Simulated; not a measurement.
# Mn2W2O8, PBE +U: a self-consistent calculation at fixed positions

Program: an electronic-structure code (development build), plane waves with its own PAW datasets. The cell matches entry 9013907 of the Crystallography Open Database, at 1.006 times its volume per atom.

## Input

Lengths are in Å, energies in eV and positions fractional. Keys for the starting density, mixing and convergence are left out.

```yaml
crystal:
  lattice:
    - [4.84006189, 0.0, 0.0]
    - [0.0, 5.7722999, 0.0]
    - [-0.09956699, 0.0, 5.00341148]
  atoms:
    - { symbol: Mn, position: [0.5, 0.6856, 0.25], spin: 4.5 }
    - { symbol: Mn, position: [0.5, 0.3144, 0.75], spin: -4.5 }
    - { symbol: W, position: [0.0, 0.18, 0.25], spin: 1.0 }
    - { symbol: W, position: [0.0, 0.82, 0.75], spin: -1.0 }
    - { symbol: O, position: [0.211, 0.102, 0.943], spin: 0.0 }
    - { symbol: O, position: [0.789, 0.102, 0.557], spin: 0.0 }
    - { symbol: O, position: [0.789, 0.898, 0.057], spin: 0.0 }
    - { symbol: O, position: [0.211, 0.898, 0.443], spin: 0.0 }
    - { symbol: O, position: [0.25, 0.374, 0.393], spin: 0.0 }
    - { symbol: O, position: [0.75, 0.374, 0.107], spin: 0.0 }
    - { symbol: O, position: [0.75, 0.626, 0.607], spin: 0.0 }
    - { symbol: O, position: [0.25, 0.626, 0.893], spin: 0.0 }
kpoints:
  mp_grid: { grid: [4, 3, 4], shift: [0.0, 0.5, 0.0] }
magnetization:
  spin_polarized: true
scf:
  occupations: { method: fermi_dirac }
hamiltonian:
  pseudopotentials: { kind: paw }
  xc: pbe
  hubbard:
    projectors: all-electron-ortho-atomic
    sites: [{ species: Mn, l: d, u_eff: 1.56 }]
basis:
  ecutwfc: 420
```

## Result

- Free energy: -33109.9655 eV per cell, -2759.1638 eV per atom (its zero depends on the PAW datasets)
- Energy extrapolated to zero smearing: -33109.9654 eV per cell
- Valence electrons: 106
- k-points at the start of the run: 20
- Spin: collinear
- Total spin moment of the cell: about 0.0 μB

Electrons near each atom are the smooth valence density's integral over a sphere (radii in Å: Mn 1.40, W 1.40, O 0.95). The spheres may overlap, only waves up to 11 Å⁻¹ are summed, and the values aren't ionic charges. The spin moments are the program's own, from other spheres that don't overlap.

| Atom | Electrons | Spin moment, μB |
|---|---|---|
| Mn 1 | 14.07 | 4.09 |
| Mn 2 | 14.07 | -4.09 |
| W 3 | 13.64 | -0.02 |
| W 4 | 13.64 | 0.02 |
| O 5 | 5.79 | -0.01 |
| O 6 | 5.79 | -0.01 |
| O 7 | 5.79 | 0.01 |
| O 8 | 5.79 | 0.01 |
| O 9 | 5.79 | 0.00 |
| O 10 | 5.79 | 0.00 |
| O 11 | 5.79 | 0.00 |
| O 12 | 5.79 | 0.00 |

Long-wave Fourier components of the smooth valence density, as its integral over the cell times exp(-iG·r), in electrons:

| h k l | d, Å | Re | Im |
|---|---|---|---|
| 0 1 0 | 5.772 | 1.42 | 0.00 |
| 1 0 0 | 4.839 | 0.76 | 0.00 |
| 0 1 1 | 3.781 | 0.56 | 0.00 |
| 0 1 -1 | 3.781 | -0.56 | 0.00 |
| 1 1 0 | 3.708 | 20.2 | 0.00 |
| 1 -1 0 | 3.708 | 20.2 | 0.00 |
| 1 1 -1 | 3.001 | 31.1 | 0.00 |
| 1 -1 -1 | 3.001 | -31.1 | 0.00 |
| 1 1 1 | 2.958 | -30.3 | 0.00 |
| 1 -1 1 | 2.958 | 30.3 | 0.00 |
| 0 2 0 | 2.886 | -17.9 | 0.00 |
| 0 0 2 | 2.502 | -14.4 | 0.00 |
| 0 2 1 | 2.500 | -7.11 | 0.00 |
| 0 2 -1 | 2.500 | 7.11 | 0.00 |

This state isn't known to be the ground state.
